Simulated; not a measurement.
# Te4CdC2, PBE: a self-consistent calculation at fixed positions

Program: an electronic-structure code (development build), plane waves with its own PAW datasets. The cell is a known structure type with other elements put in, at an estimated volume. It was generated, and needn't be a real material.

## Input

Lengths are in Å, energies in eV and positions fractional. Keys for the starting density, mixing and convergence are left out.

```yaml
crystal:
  lattice:
    - [0.0, 5.823835, 0.0]
    - [5.823835, 0.0, 0.0]
    - [2.911917, 2.911917, -5.914908]
  atoms:
    - { symbol: Te, position: [0.375, 0.375, 0.75] }
    - { symbol: Te, position: [0.625, 0.125, 0.25] }
    - { symbol: Te, position: [0.875, 0.875, 0.75] }
    - { symbol: Te, position: [0.125, 0.625, 0.25] }
    - { symbol: Cd, position: [0.0, 0.0, 0.0] }
    - { symbol: C, position: [0.75, 0.25, 0.5] }
    - { symbol: C, position: [0.5, 0.5, 0.0] }
kpoints:
  mp_grid: { grid: [4, 4, 3], shift: [0.0, 0.0, 0.5] }
magnetization:
  spin_polarized: false
scf:
  occupations: { method: fermi_dirac }
  lower_state_search: "off"
hamiltonian:
  pseudopotentials: { kind: paw }
  xc: pbe
basis:
  ecutwfc: 420
```

## Result

- Free energy: -36667.0273 eV per cell, -5238.1468 eV per atom (its zero depends on the PAW datasets)
- Energy extrapolated to zero smearing: -36666.9342 eV per cell
- Valence electrons: 92
- k-points at the start of the run: 26
- Spin: not polarised

Electrons near each atom are the smooth valence density's integral over a sphere (radii in Å: Te 1.40, Cd 1.40, C 1.06). The spheres may overlap, only waves up to 11 Å⁻¹ are summed, and the values aren't ionic charges.

| Atom | Electrons |
|---|---|
| Te 1 | 14.02 |
| Te 2 | 14.02 |
| Te 3 | 14.02 |
| Te 4 | 14.02 |
| Cd 5 | 19.23 |
| C 6 | 3.20 |
| C 7 | 3.20 |

Long-wave Fourier components of the smooth valence density, as its integral over the cell times exp(-iG·r), in electrons:

| h k l | d, Å | Re | Im |
|---|---|---|---|
| 0 0 1 | 5.915 | 17.7 | 0.00 |
| 0 1 0 | 5.225 | 13.9 | -3.23 |
| 0 1 1 | 5.225 | 13.9 | 3.23 |
| 1 0 0 | 5.225 | 13.9 | 3.23 |
| 1 0 1 | 5.225 | 13.9 | -3.23 |
| 1 -1 0 | 4.118 | 15.8 | 0.00 |
| 1 1 1 | 4.118 | 15.8 | 0.00 |
| 1 1 2 | 3.380 | 19.6 | -41.1 |
| 1 -1 1 | 3.380 | 19.6 | 41.1 |
| 1 -1 -1 | 3.380 | 19.6 | -41.1 |
| 1 1 0 | 3.380 | 19.6 | 41.1 |
| 0 1 2 | 3.265 | 11.8 | -2.32 |
| 1 0 2 | 3.265 | 11.8 | 2.32 |
| 0 1 -1 | 3.265 | 11.8 | 2.32 |

This state isn't known to be the ground state.
